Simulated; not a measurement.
# Ba2O4Cl2Ge2, PBE0: a self-consistent calculation at fixed positions

Program: an electronic-structure code (development build), plane waves with its own PAW datasets. The cell is a known structure type with other elements put in, at an estimated volume. It was generated, and needn't be a real material.

## Input

Lengths are in Å, energies in eV and positions fractional. Keys for the starting density, mixing and convergence are left out.

```yaml
crystal:
  lattice:
    - [5.608838, 0.0, 0.0]
    - [2.804419, -6.133857, 0.0]
    - [0.0, 0.0, -5.287593]
  atoms:
    - { symbol: Ba, position: [0.8711, 0.2578, 0.75] }
    - { symbol: Ba, position: [0.1289, 0.7422, 0.25] }
    - { symbol: O, position: [0.2839, 0.0, 0.0] }
    - { symbol: O, position: [0.7161, 0.0, 0.5] }
    - { symbol: O, position: [0.7161, 0.0, 0.0] }
    - { symbol: O, position: [0.2839, 0.0, 0.5] }
    - { symbol: Cl, position: [0.2468, 0.5064, 0.75] }
    - { symbol: Cl, position: [0.7532, 0.4936, 0.25] }
    - { symbol: Ge, position: [0.5694, 0.8612, 0.75] }
    - { symbol: Ge, position: [0.4306, 0.1388, 0.25] }
kpoints:
  mp_grid: { grid: [2, 2, 2], shift: [0, 0, 0] }
magnetization:
  spin_polarized: false
scf:
  occupations: { method: methfessel_paxton, width: 0.202 }
hamiltonian:
  pseudopotentials: { kind: paw }
  xc: pbe0
basis:
  ecutwfc: 420
```

## Result

The hybrid ran on the mesh above. Its free energy and density were then corrected to a 4×3×4 mesh, by adding the change that a PBE run showed between the two meshes.

- Free energy: -24936.3808 eV per cell, -2493.6381 eV per atom (its zero depends on the PAW datasets)
- Valence electrons: 86
- k-points at the start of the run: 6
- Spin: not polarised

Electrons near each atom are the smooth valence density's integral over a sphere (radii in Å: Ba 1.40, O 0.95, Cl 1.28, Ge 1.40). The spheres may overlap, only waves up to 11 Å⁻¹ are summed, and the values aren't ionic charges.

| Atom | Electrons |
|---|---|
| Ba 1 | 7.43 |
| Ba 2 | 7.43 |
| O 3 | 5.70 |
| O 4 | 5.70 |
| O 5 | 5.70 |
| O 6 | 5.70 |
| Cl 7 | 6.28 |
| Cl 8 | 6.28 |
| Ge 9 | 13.22 |
| Ge 10 | 13.22 |

Long-wave Fourier components of the smooth valence density, as its integral over the cell times exp(-iG·r), in electrons:

| h k l | d, Å | Re | Im |
|---|---|---|---|
| 0 1 0 | 6.134 | 26.0 | 0.00 |
| 1 0 0 | 5.101 | -16.7 | 0.00 |
| 1 1 0 | 5.101 | -16.7 | 0.00 |
| 0 1 1 | 4.005 | -6.48 | 0.00 |
| 0 1 -1 | 4.005 | 6.48 | 0.00 |
| 1 0 1 | 3.671 | -6.74 | 0.00 |
| 1 0 -1 | 3.671 | 6.74 | 0.00 |
| 1 1 1 | 3.671 | 6.74 | 0.00 |
| 1 1 -1 | 3.671 | -6.74 | 0.00 |
| 1 2 0 | 3.304 | -15.8 | 0.00 |
| 1 -1 0 | 3.304 | -15.8 | 0.00 |
| 0 2 0 | 3.067 | 15.1 | 0.00 |
| 2 1 0 | 2.804 | 15.1 | 0.00 |
| 1 2 1 | 2.802 | 28.0 | 0.00 |

This state isn't known to be the ground state.
